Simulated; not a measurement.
# In2N2, PBE: a self-consistent calculation at fixed positions

Program: an electronic-structure code (development build), plane waves with its own PAW datasets. The cell is strained, with displaced atoms. It was generated, and needn't be a real material.

## Input

Lengths are in Å, energies in eV and positions fractional. Keys for the starting density, mixing and convergence are left out.

```yaml
crystal:
  lattice:
    - [3.66346, 0.045418, 0.095147]
    - [-1.792397, 3.028496, -0.037684]
    - [0.153318, 0.018401, 5.802376]
  atoms:
    - { symbol: In, position: [0.326318, 0.619073, 0.993885] }
    - { symbol: In, position: [0.670897, 0.343017, 0.508176] }
    - { symbol: "N", position: [0.316492, 0.661847, 0.372638] }
    - { symbol: "N", position: [0.66499, 0.308025, 0.879436] }
kpoints:
  mp_grid: { grid: [6, 6, 3], shift: [0.5, 0.5, 0.0] }
magnetization:
  spin_polarized: false
scf:
  occupations: { method: cold, width: 0.1768 }
  lower_state_search: "off"
hamiltonian:
  pseudopotentials: { kind: paw }
  xc: pbe
basis:
  ecutwfc: 420
```

## Result

- Free energy: -11963.0853 eV per cell, -2990.7713 eV per atom (its zero depends on the PAW datasets)
- Energy extrapolated to zero smearing: -11963.0853 eV per cell
- Valence electrons: 36
- k-points at the start of the run: 54
- Spin: not polarised

Electrons near each atom are the smooth valence density's integral over a sphere (radii in Å: In 1.40, N 1.02). The spheres may overlap, only waves up to 11 Å⁻¹ are summed, and the values aren't ionic charges.

| Atom | Electrons |
|---|---|
| In 1 | 11.66 |
| In 2 | 11.62 |
| N 3 | 4.77 |
| N 4 | 4.83 |

Long-wave Fourier components of the smooth valence density, as the integral over the cell of the density times exp(-iG·r), in electrons:

| h k l | d, Å | Re | Im |
|---|---|---|---|
| 0 0 1 | 5.796 | 0.13 | 0.81 |
| 1 0 0 | 3.173 | -10.8 | -0.27 |
| 1 -1 0 | 3.104 | -9.99 | 0.76 |
| 0 1 0 | 3.050 | -13.0 | -1.49 |
| 0 0 2 | 2.898 | 14.7 | 6.61 |
| 1 0 1 | 2.841 | -4.42 | -8.98 |
| 1 -1 1 | 2.785 | 4.98 | 8.96 |
| 1 0 -1 | 2.728 | 3.89 | -7.71 |
| 0 1 1 | 2.705 | 3.15 | 6.41 |
| 0 1 -1 | 2.693 | -4.96 | 6.35 |
| 1 -1 -1 | 2.690 | -2.41 | 9.35 |
| 1 0 2 | 2.193 | -4.16 | -1.97 |
| 1 -1 2 | 2.164 | -4.95 | -2.28 |
| 0 1 2 | 2.107 | -7.19 | -2.87 |

This state isn't known to be the ground state.
